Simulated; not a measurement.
# CrMg15S16, PBEsol +U: a self-consistent calculation at fixed positions

Program: an electronic-structure code (development build), plane waves with its own PAW datasets. The cell is a crystal's, with a point defect. It was generated, and needn't be a real material.

## Input

Lengths are in Å, energies in eV and positions fractional. Keys for the starting density, mixing and convergence are left out.

```yaml
crystal:
  lattice:
    - [-5.19089798, 5.19089798, 5.19089798]
    - [5.19089798, -5.19089798, 5.19089798]
    - [5.19089798, 5.19089798, -5.19089798]
  atoms:
    - { symbol: Cr, position: [0.0, 0.0, 0.0], spin: 4.0 }
    - { symbol: Mg, position: [0.0, 0.25, 0.75] }
    - { symbol: Mg, position: [0.0, 0.5, 0.5] }
    - { symbol: Mg, position: [0.0, 0.75, 0.25] }
    - { symbol: Mg, position: [0.25, 0.0, 0.75] }
    - { symbol: Mg, position: [0.25, 0.25, 0.5] }
    - { symbol: Mg, position: [0.25, 0.5, 0.25] }
    - { symbol: Mg, position: [0.25, 0.75, 0.0] }
    - { symbol: Mg, position: [0.5, 0.0, 0.5] }
    - { symbol: Mg, position: [0.5, 0.25, 0.25] }
    - { symbol: Mg, position: [0.5, 0.5, 0.0] }
    - { symbol: Mg, position: [0.5, 0.75, 0.75] }
    - { symbol: Mg, position: [0.75, 0.0, 0.25] }
    - { symbol: Mg, position: [0.75, 0.25, 0.0] }
    - { symbol: Mg, position: [0.75, 0.5, 0.75] }
    - { symbol: Mg, position: [0.75, 0.75, 0.5] }
    - { symbol: S, position: [0.5, 0.5, 0.5] }
    - { symbol: S, position: [0.5, 0.75, 0.25] }
    - { symbol: S, position: [0.5, 0.0, 0.0] }
    - { symbol: S, position: [0.5, 0.25, 0.75] }
    - { symbol: S, position: [0.75, 0.5, 0.25] }
    - { symbol: S, position: [0.741429742, 0.741429742, 0.0] }
    - { symbol: S, position: [0.741429742, 0.0, 0.741429742] }
    - { symbol: S, position: [0.75, 0.25, 0.5] }
    - { symbol: S, position: [0.0, 0.5, 0.0] }
    - { symbol: S, position: [0.0, 0.741429742, 0.741429742] }
    - { symbol: S, position: [0.0, 0.0, 0.5] }
    - { symbol: S, position: [0.0, 0.258570258, 0.258570258] }
    - { symbol: S, position: [0.25, 0.5, 0.75] }
    - { symbol: S, position: [0.25, 0.75, 0.5] }
    - { symbol: S, position: [0.258570258, 0.0, 0.258570258] }
    - { symbol: S, position: [0.258570258, 0.258570258, 0.0] }
kpoints:
  mp_grid: { grid: [3, 3, 3], shift: [0.0, 0.0, 0.0] }
magnetization:
  spin_polarized: true
scf:
  occupations: { method: fermi_dirac }
hamiltonian:
  pseudopotentials: { kind: paw }
  xc: pbesol
  hubbard:
    projectors: all-electron-ortho-atomic
    sites: [{ species: Cr, l: d, u_eff: 2.69 }]
basis:
  ecutwfc: 420
```

## Result

- Free energy: -46231.8167 eV per cell, -1444.7443 eV per atom (its zero depends on the PAW datasets)
- Energy extrapolated to zero smearing: -46231.7992 eV per cell
- Valence electrons: 260
- k-points at the start of the run: 14 (the crystal's symmetry wasn't imposed)
- Spin: collinear

Electrons near each atom are the smooth valence density's integral over a sphere (radii in Å: Cr 1.40, Mg 1.40, S 1.32). The spheres may overlap, only waves up to 11 Å⁻¹ are summed, and the values aren't ionic charges. The spin moments are the program's own, from other spheres that don't overlap.

| Atom | Electrons | Spin moment, μB |
|---|---|---|
| Cr 1 | 12.78 | 3.67 |
| Mg 2 | 8.98 | 0.00 |
| Mg 3 | 9.05 | 0.00 |
| Mg 4 | 8.98 | 0.00 |
| Mg 5 | 8.98 | 0.00 |
| Mg 6 | 8.98 | 0.00 |
| Mg 7 | 8.98 | 0.00 |
| Mg 8 | 8.98 | 0.00 |
| Mg 9 | 9.05 | 0.00 |
| Mg 10 | 8.98 | 0.00 |
| Mg 11 | 9.04 | -0.01 |
| Mg 12 | 8.98 | 0.00 |
| Mg 13 | 8.98 | 0.00 |
| Mg 14 | 8.98 | 0.00 |
| Mg 15 | 8.98 | 0.00 |
| Mg 16 | 8.98 | 0.00 |
| S 17 | 5.46 | 0.00 |
| S 18 | 5.46 | 0.00 |
| S 19 | 5.46 | 0.00 |
| S 20 | 5.46 | 0.00 |
| S 21 | 5.46 | 0.00 |
| S 22 | 5.44 | -0.04 |
| S 23 | 5.46 | 0.00 |
| S 24 | 5.46 | 0.00 |
| S 25 | 5.46 | 0.00 |
| S 26 | 5.46 | 0.00 |
| S 27 | 5.46 | 0.00 |
| S 28 | 5.46 | 0.00 |
| S 29 | 5.46 | 0.00 |
| S 30 | 5.46 | 0.00 |
| S 31 | 5.46 | 0.00 |
| S 32 | 5.44 | -0.04 |

Eigenvalues of the Hubbard occupation matrices (spin up; spin down):

- Cr 1 3d: 0.39 0.96 0.99 0.99 0.99; 0.03 0.04 0.04 0.11 0.13

Long-wave Fourier components of the smooth valence density, as its integral over the cell times exp(-iG·r), in electrons:

| h k l | d, Å | Re | Im |
|---|---|---|---|
| 0 0 1 | 7.341 | 2.46 | 0.00 |
| 0 1 0 | 7.341 | 2.51 | 0.00 |
| 0 1 -1 | 7.341 | 2.51 | 0.00 |
| 1 0 0 | 7.341 | 2.51 | 0.00 |
| 1 0 -1 | 7.341 | 2.51 | 0.00 |
| 1 -1 0 | 7.341 | 2.46 | 0.00 |
| 1 1 -1 | 5.191 | 3.48 | 0.00 |
| 1 -1 1 | 5.191 | 3.39 | 0.00 |
| 1 -1 -1 | 5.191 | 3.39 | 0.00 |
| 0 1 1 | 4.238 | 2.23 | 0.00 |
| 0 1 -2 | 4.238 | 2.23 | 0.00 |
| 0 2 -1 | 4.238 | 2.28 | 0.00 |
| 1 0 1 | 4.238 | 2.23 | 0.00 |
| 1 0 -2 | 4.238 | 2.23 | 0.00 |

This state isn't known to be the ground state.
